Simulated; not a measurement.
# Os2LuSi2, PBE: a self-consistent calculation at fixed positions

Program: an electronic-structure code (development build), plane waves with its own PAW datasets. The cell is strained, with displaced atoms. It was generated, and needn't be a real material.

## Input

Lengths are in Å, energies in eV and positions fractional. Keys for the starting density, mixing and convergence are left out.

```yaml
crystal:
  lattice:
    - [-0.056818, 4.213608, -0.051063]
    - [4.143344, -0.056818, -0.048324]
    - [2.099411, 2.137726, -5.087211]
  atoms:
    - { symbol: Os, position: [0.684369, 0.310174, 0.522658] }
    - { symbol: Os, position: [0.258921, 0.759085, 0.524322] }
    - { symbol: Lu, position: [0.010727, 0.991947, 0.9569] }
    - { symbol: Si, position: [0.358621, 0.292973, 0.244132] }
    - { symbol: Si, position: [0.645504, 0.569708, 0.773088] }
kpoints:
  mp_grid: { grid: [5, 5, 4], shift: [0.5, 0.0, 0.5] }
magnetization:
  spin_polarized: false
scf:
  occupations: { method: fermi_dirac }
  lower_state_search: "off"
hamiltonian:
  pseudopotentials: { kind: paw }
  xc: pbe
basis:
  ecutwfc: 420
```

## Result

- Free energy: -38773.7089 eV per cell, -7754.7418 eV per atom (its zero depends on the PAW datasets)
- Energy extrapolated to zero smearing: -38773.6633 eV per cell
- Valence electrons: 65
- k-points at the start of the run: 50
- Spin: not polarised

Electrons near each atom are the smooth valence density's integral over a sphere (radii in Å: Os 1.40, Lu 1.40, Si 1.40). The spheres may overlap, only waves up to 11 Å⁻¹ are summed, and the values aren't ionic charges.

| Atom | Electrons |
|---|---|
| Os 1 | 15.13 |
| Os 2 | 15.16 |
| Lu 3 | 22.86 |
| Si 4 | 3.95 |
| Si 5 | 4.36 |

Long-wave Fourier components of the smooth valence density, as its integral over the cell times exp(-iG·r), in electrons:

| h k l | d, Å | Re | Im |
|---|---|---|---|
| 0 0 1 | 5.035 | -4.66 | 9.56 |
| 1 0 1 | 3.920 | 21.4 | 4.35 |
| 0 1 1 | 3.862 | 18.9 | 3.77 |
| 1 0 0 | 3.852 | 11.9 | -2.22 |
| 0 1 0 | 3.799 | 13.7 | 0.79 |
| 1 -1 0 | 2.994 | 3.50 | -9.65 |
| 1 1 1 | 2.913 | 0.77 | 8.30 |
| 1 0 2 | 2.657 | 11.0 | 7.63 |
| 0 1 2 | 2.638 | 11.6 | 10.3 |
| 1 0 -1 | 2.594 | 19.0 | -4.00 |
| 0 1 -1 | 2.579 | 18.4 | -3.11 |
| 1 -1 1 | 2.574 | 29.1 | 5.84 |
| 1 -1 -1 | 2.573 | 26.3 | 1.46 |
| 1 1 2 | 2.559 | 27.9 | 2.89 |

This state isn't known to be the ground state.
